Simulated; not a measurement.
# Se4RbCd2, r2SCAN: a self-consistent calculation at fixed positions

Program: an electronic-structure code (development build), plane waves with its own PAW datasets. The cell is a known structure type with other elements put in, at an estimated volume. It was generated, and needn't be a real material.

## Input

Lengths are in Å, energies in eV and positions fractional. Keys for the starting density, mixing and convergence are left out.

```yaml
crystal:
  lattice:
    - [0.0, 6.221018, 0.0]
    - [6.221018, 0.0, 0.0]
    - [3.110509, 3.110509, -5.896596]
  atoms:
    - { symbol: Se, position: [0.382, 0.361, 0.766] }
    - { symbol: Se, position: [0.639, 0.148, 0.234] }
    - { symbol: Se, position: [0.852, 0.873, 0.766] }
    - { symbol: Se, position: [0.127, 0.618, 0.234] }
    - { symbol: Rb, position: [0.25, 0.75, 0.5] }
    - { symbol: Cd, position: [0.75, 0.25, 0.5] }
    - { symbol: Cd, position: [0.0, 0.0, 0.0] }
kpoints:
  mp_grid: { grid: [3, 3, 3], shift: [0.0, 0.0, 0.0] }
magnetization:
  spin_polarized: false
scf:
  occupations: { method: fermi_dirac, width: 0.0708 }
  lower_state_search: "off"
hamiltonian:
  pseudopotentials: { kind: paw }
  xc: r2scan
basis:
  ecutwfc: 500
```

## Result

- Free energy: -41726.7084 eV per cell, -5960.9583 eV per atom (its zero depends on the PAW datasets)
- Energy extrapolated to zero smearing: -41726.6106 eV per cell
- Valence electrons: 113
- k-points at the start of the run: 6
- Spin: not polarised

Electrons near each atom are the smooth valence density's integral over a sphere (radii in Å: Se 1.40, Rb 1.40, Cd 1.40). The spheres may overlap, only waves up to 11 Å⁻¹ are summed, and the values aren't ionic charges.

| Atom | Electrons |
|---|---|
| Se 1 | 14.92 |
| Se 2 | 14.92 |
| Se 3 | 14.92 |
| Se 4 | 14.92 |
| Rb 5 | 7.64 |
| Cd 6 | 18.75 |
| Cd 7 | 18.74 |

Long-wave Fourier components of the smooth valence density, as its integral over the cell times exp(-iG·r), in electrons:

| h k l | d, Å | Re | Im |
|---|---|---|---|
| 0 0 1 | 5.897 | -1.23 | 0.00 |
| 0 1 0 | 5.502 | 16.2 | -13.1 |
| 0 1 1 | 5.502 | 16.2 | 13.1 |
| 1 0 0 | 5.502 | 16.2 | 13.1 |
| 1 0 1 | 5.502 | 16.2 | -13.1 |
| 1 1 1 | 4.399 | -6.12 | 0.00 |
| 1 -1 0 | 4.399 | -6.12 | 0.00 |
| 1 1 0 | 3.526 | 34.5 | 47.4 |
| 1 1 2 | 3.526 | 34.5 | -47.4 |
| 1 -1 1 | 3.526 | 34.5 | 47.4 |
| 1 -1 -1 | 3.526 | 34.5 | -47.4 |
| 0 1 2 | 3.323 | 15.0 | -7.13 |
| 0 1 -1 | 3.323 | 15.0 | 7.13 |
| 1 0 2 | 3.323 | 15.0 | 7.13 |

This state isn't known to be the ground state.
